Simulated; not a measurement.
# SnTm, HSE06: a self-consistent calculation at fixed positions

Program: an electronic-structure code (development build), plane waves with its own PAW datasets. The cell is a known structure type with other elements put in, at an estimated volume. It was generated, and needn't be a real material.

## Input

Lengths are in Å, energies in eV and positions fractional. Keys for the starting density, mixing and convergence are left out.

```yaml
crystal:
  lattice:
    - [0.0, 2.89606634, 2.89606634]
    - [2.89606634, 0.0, 2.89606634]
    - [2.89606634, 2.89606634, 0.0]
  atoms:
    - { symbol: Sn, position: [0.5, 0.5, 0.5] }
    - { symbol: Tm, position: [0.0, 0.0, 0.0], spin: 2.0 }
kpoints:
  mp_grid: { grid: [5, 5, 5], shift: [0, 0, 0] }
magnetization:
  spin_polarized: true
scf:
  occupations: { method: methfessel_paxton, width: 0.1309 }
hamiltonian:
  pseudopotentials: { kind: paw }
  xc: hse06
basis:
  ecutwfc: 420
```

## Result

- Free energy: -18939.4907 eV per cell, -9469.7454 eV per atom (its zero depends on the PAW datasets)
- Energy extrapolated to zero smearing: -18939.4908 eV per cell
- Valence electrons: 37
- k-points at the start of the run: 10
- Spin: collinear
- Total spin moment of the cell: about 1.8 μB

Electrons near each atom are the smooth valence density's integral over a sphere (radii in Å: Sn 1.40, Tm 1.40). The spheres may overlap, only waves up to 11 Å⁻¹ are summed, and the values aren't ionic charges. The spin moments are the program's own, from other spheres that don't overlap.

| Atom | Electrons | Spin moment, μB |
|---|---|---|
| Sn 1 | 12.53 | -0.10 |
| Tm 2 | 20.79 | 1.96 |

Long-wave Fourier components of the smooth valence density, as its integral over the cell times exp(-iG·r), in electrons:

| h k l | d, Å | Re | Im |
|---|---|---|---|
| 0 1 0 | 3.344 | 7.55 | 0.00 |
| 1 0 0 | 3.344 | 7.55 | 0.00 |
| 0 0 1 | 3.344 | 7.55 | 0.00 |
| 1 1 1 | 3.344 | 7.55 | 0.00 |
| 0 1 1 | 2.896 | 23.1 | 0.00 |
| 1 0 1 | 2.896 | 23.1 | 0.00 |
| 1 1 0 | 2.896 | 23.1 | 0.00 |
| 0 1 -1 | 2.048 | 17.1 | 0.00 |
| 1 0 -1 | 2.048 | 17.1 | 0.00 |
| 1 1 2 | 2.048 | 17.1 | 0.00 |
| 1 2 1 | 2.048 | 17.0 | 0.00 |
| 1 -1 0 | 2.048 | 17.1 | 0.00 |
| 2 1 1 | 2.048 | 17.1 | 0.00 |
| 0 2 1 | 1.746 | 5.65 | 0.00 |

This state isn't known to be the ground state. A hybrid can settle in a wrong state on a partly filled d or f shell, so these values are doubtful.
